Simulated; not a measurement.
# La2O2Te, r2SCAN +U: a self-consistent calculation at fixed positions

Program: an electronic-structure code (development build), plane waves with its own PAW datasets. The cell matches entry 1534209 of the Crystallography Open Database, at 1.002 times its volume per atom.

## Input

Lengths are in Å, energies in eV and positions fractional. Keys for the starting density, mixing and convergence are left out.

```yaml
crystal:
  lattice:
    - [0.0, 4.115284, 0.0]
    - [4.115284, 0.0, 0.0]
    - [2.057642, 2.057642, -6.543632]
  atoms:
    - { symbol: La, position: [0.346, 0.346, 0.308] }
    - { symbol: La, position: [0.654, 0.654, 0.692] }
    - { symbol: O, position: [0.75, 0.25, 0.5] }
    - { symbol: O, position: [0.25, 0.75, 0.5] }
    - { symbol: Te, position: [0.0, 0.0, 0.0] }
kpoints:
  mp_grid: { grid: [5, 5, 3], shift: [0.0, 0.0, 0.5] }
magnetization:
  spin_polarized: false
scf:
  occupations: { method: fermi_dirac }
  lower_state_search: "off"
hamiltonian:
  pseudopotentials: { kind: paw }
  xc: r2scan
  hubbard:
    projectors: all-electron-ortho-atomic
    sites: [{ species: La, l: f, u_eff: 4.24 }]
basis:
  ecutwfc: 500
```

## Result

- Free energy: -20671.7287 eV per cell, -4134.3457 eV per atom (its zero depends on the PAW datasets)
- Energy extrapolated to zero smearing: -20671.7287 eV per cell
- Valence electrons: 50
- k-points at the start of the run: 24
- Spin: not polarised

Electrons near each atom are the smooth valence density's integral over a sphere (radii in Å: La 1.40, O 0.95, Te 1.40). The spheres may overlap, only waves up to 11 Å⁻¹ are summed, and the values aren't ionic charges.

| Atom | Electrons |
|---|---|
| La 1 | 8.17 |
| La 2 | 8.17 |
| O 3 | 5.73 |
| O 4 | 5.73 |
| Te 5 | 14.26 |

Eigenvalues of the Hubbard occupation matrices (for one spin):

- La 1 4f: 0.01 0.01 0.01 0.01 0.01 0.01 0.02
- La 2 4f: 0.01 0.01 0.01 0.01 0.01 0.01 0.02

Long-wave Fourier components of the smooth valence density, as its integral over the cell times exp(-iG·r), in electrons:

| h k l | d, Å | Re | Im |
|---|---|---|---|
| 0 0 1 | 6.544 | -3.47 | 0.00 |
| 0 1 0 | 3.926 | 5.08 | 0.00 |
| 0 1 1 | 3.926 | 5.08 | 0.00 |
| 1 0 0 | 3.926 | 5.08 | 0.00 |
| 1 0 1 | 3.926 | 5.08 | 0.00 |
| 0 0 2 | 3.272 | 13.0 | 0.00 |
| 0 1 2 | 2.994 | 17.2 | 0.00 |
| 0 1 -1 | 2.994 | 17.2 | 0.00 |
| 1 0 2 | 2.994 | 17.2 | 0.00 |
| 1 0 -1 | 2.994 | 17.2 | 0.00 |
| 1 1 1 | 2.910 | 7.68 | 0.00 |
| 1 -1 0 | 2.910 | 7.68 | 0.00 |
| 1 1 0 | 2.659 | 14.5 | 0.00 |
| 1 1 2 | 2.659 | 14.5 | 0.00 |

This state isn't known to be the ground state.
